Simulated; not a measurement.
# YGe2Rh2, PBE with spin-orbit coupling: a self-consistent calculation at fixed positions

Program: an electronic-structure code (development build), plane waves with its own PAW datasets. The cell is strained, with displaced atoms. It was generated, and needn't be a real material.

## Input

Lengths are in Å, energies in eV and positions fractional. Keys for the starting density, mixing and convergence are left out.

```yaml
crystal:
  lattice:
    - [0.003749, 4.02296, 0.014826]
    - [4.072249, 0.003749, -0.01365]
    - [2.054977, 1.994913, -5.086992]
  atoms:
    - { symbol: "Y", position: [0.962077, 0.993482, 0.981282] }
    - { symbol: Ge, position: [0.364122, 0.370683, 0.218266] }
    - { symbol: Ge, position: [0.585124, 0.745039, 0.752642] }
    - { symbol: Rh, position: [0.731755, 0.2477, 0.508182], spin: 1, spin_axis: [0.35201, 0.34172, -0.87139] }
    - { symbol: Rh, position: [0.202527, 0.759259, 0.505229], spin: 1, spin_axis: [0.35201, 0.34172, -0.87139] }
kpoints:
  mp_grid: { grid: [5, 5, 4], shift: [0.0, 0.5, 0.5] }
magnetization:
  noncollinear: true
  spin_orbit: true
scf:
  occupations: { method: gaussian, width: 0.0245 }
hamiltonian:
  pseudopotentials: { kind: paw_fr }
  xc: pbe
basis:
  ecutwfc: 420
```

## Result

- Free energy: -25250.9522 eV per cell, -5050.1904 eV per atom (its zero depends on the PAW datasets)
- Energy extrapolated to zero smearing: -25250.9520 eV per cell
- Valence electrons: 73
- k-points at the start of the run: 100
- Spin: spinor wavefunctions, with every site's spin moment under 0.01 μB

Electrons near each atom are the smooth valence density's integral over a sphere (radii in Å: Y 1.40, Ge 1.40, Rh 1.40). The spheres may overlap, only waves up to 11 Å⁻¹ are summed, and the values aren't ionic charges.

| Atom | Electrons |
|---|---|
| Y 1 | 8.95 |
| Ge 2 | 13.39 |
| Ge 3 | 14.24 |
| Rh 4 | 16.83 |
| Rh 5 | 16.51 |

Long-wave Fourier components of the smooth valence density, as its integral over the cell times exp(-iG·r), in electrons:

| h k l | d, Å | Re | Im |
|---|---|---|---|
| 0 0 1 | 5.087 | -18.0 | 2.43 |
| 0 1 1 | 3.789 | -14.3 | 6.73 |
| 0 1 0 | 3.772 | -0.23 | 3.22 |
| 1 0 0 | 3.751 | -7.79 | -0.61 |
| 1 0 1 | 3.732 | -11.4 | -1.98 |
| 1 1 1 | 2.865 | 1.32 | -2.99 |
| 1 -1 0 | 2.859 | -0.64 | 4.70 |
| 0 1 2 | 2.615 | 7.64 | 0.60 |
| 1 0 -1 | 2.602 | 12.6 | 0.79 |
| 0 1 -1 | 2.598 | 17.4 | -7.16 |
| 1 0 2 | 2.584 | 16.1 | 5.87 |
| 0 0 2 | 2.544 | 5.41 | -3.70 |
| 1 -1 -1 | 2.503 | 30.0 | 9.10 |
| 1 1 0 | 2.497 | 16.5 | 5.50 |

This state isn't known to be the ground state.
